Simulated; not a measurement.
# CaOsC2Ga6, LDA: a self-consistent calculation at fixed positions

Program: an electronic-structure code (development build), plane waves with its own PAW datasets. The cell is a known structure type with other elements put in, at an estimated volume. It was generated, and needn't be a real material.

## Input

Lengths are in Å, energies in eV and positions fractional. Keys for the starting density, mixing and convergence are left out.

```yaml
crystal:
  lattice:
    - [2.79173986, 4.8354345, 0.0]
    - [-2.79173986, 4.8354345, 0.0]
    - [0.0, -3.22362334, 6.20206269]
  atoms:
    - { symbol: Ca, position: [0.0, 0.0, 0.0] }
    - { symbol: Os, position: [0.5, 0.5, 0.5] }
    - { symbol: C, position: [0.24287, 0.24287, 0.72861] }
    - { symbol: C, position: [0.75713, 0.75713, 0.27139] }
    - { symbol: Ga, position: [0.49198, 0.96136, 0.73206] }
    - { symbol: Ga, position: [0.27872, 0.49198, 0.73206] }
    - { symbol: Ga, position: [0.96136, 0.27872, 0.73206] }
    - { symbol: Ga, position: [0.50802, 0.03864, 0.26794] }
    - { symbol: Ga, position: [0.72128, 0.50802, 0.26794] }
    - { symbol: Ga, position: [0.03864, 0.72128, 0.26794] }
kpoints:
  mp_grid: { grid: [4, 4, 3], shift: [0.5, 0.5, 0.0] }
magnetization:
  spin_polarized: false
scf:
  occupations: { method: fermi_dirac }
  lower_state_search: "off"
hamiltonian:
  pseudopotentials: { kind: paw }
  xc: lda
basis:
  ecutwfc: 420
```

## Result

- Free energy: -35595.1593 eV per cell, -3559.5159 eV per atom (its zero depends on the PAW datasets)
- Energy extrapolated to zero smearing: -35595.0846 eV per cell
- Valence electrons: 112
- k-points at the start of the run: 24
- Spin: not polarised

Electrons near each atom are the smooth valence density's integral over a sphere (radii in Å: Ca 1.40, Os 1.40, C 1.06, Ga 1.40). The spheres may overlap, only waves up to 11 Å⁻¹ are summed, and the values aren't ionic charges.

| Atom | Electrons |
|---|---|
| Ca 1 | 8.71 |
| Os 2 | 15.12 |
| C 3 | 5.55 |
| C 4 | 5.55 |
| Ga 5 | 13.32 |
| Ga 6 | 13.32 |
| Ga 7 | 13.32 |
| Ga 8 | 13.32 |
| Ga 9 | 13.32 |
| Ga 10 | 13.32 |

Long-wave Fourier components of the smooth valence density, as its integral over the cell times exp(-iG·r), in electrons:

| h k l | d, Å | Re | Im |
|---|---|---|---|
| 0 0 1 | 6.202 | -14.5 | 0.00 |
| 1 0 0 | 4.680 | -9.44 | 0.00 |
| 0 1 0 | 4.680 | -9.44 | 0.00 |
| 1 1 -1 | 4.680 | -9.43 | 0.00 |
| 0 1 -1 | 4.290 | -3.38 | 0.00 |
| 1 0 -1 | 4.290 | -3.38 | 0.00 |
| 1 1 0 | 4.290 | -3.38 | 0.00 |
| 0 1 1 | 3.352 | 37.3 | 0.00 |
| 1 0 1 | 3.352 | 37.3 | 0.00 |
| 1 1 -2 | 3.352 | 37.3 | 0.00 |
| 0 0 2 | 3.101 | -44.0 | 0.00 |
| 1 0 -2 | 2.949 | 4.54 | 0.00 |
| 0 1 -2 | 2.949 | 4.54 | 0.00 |
| 1 1 1 | 2.949 | 4.54 | 0.00 |

This state isn't known to be the ground state.
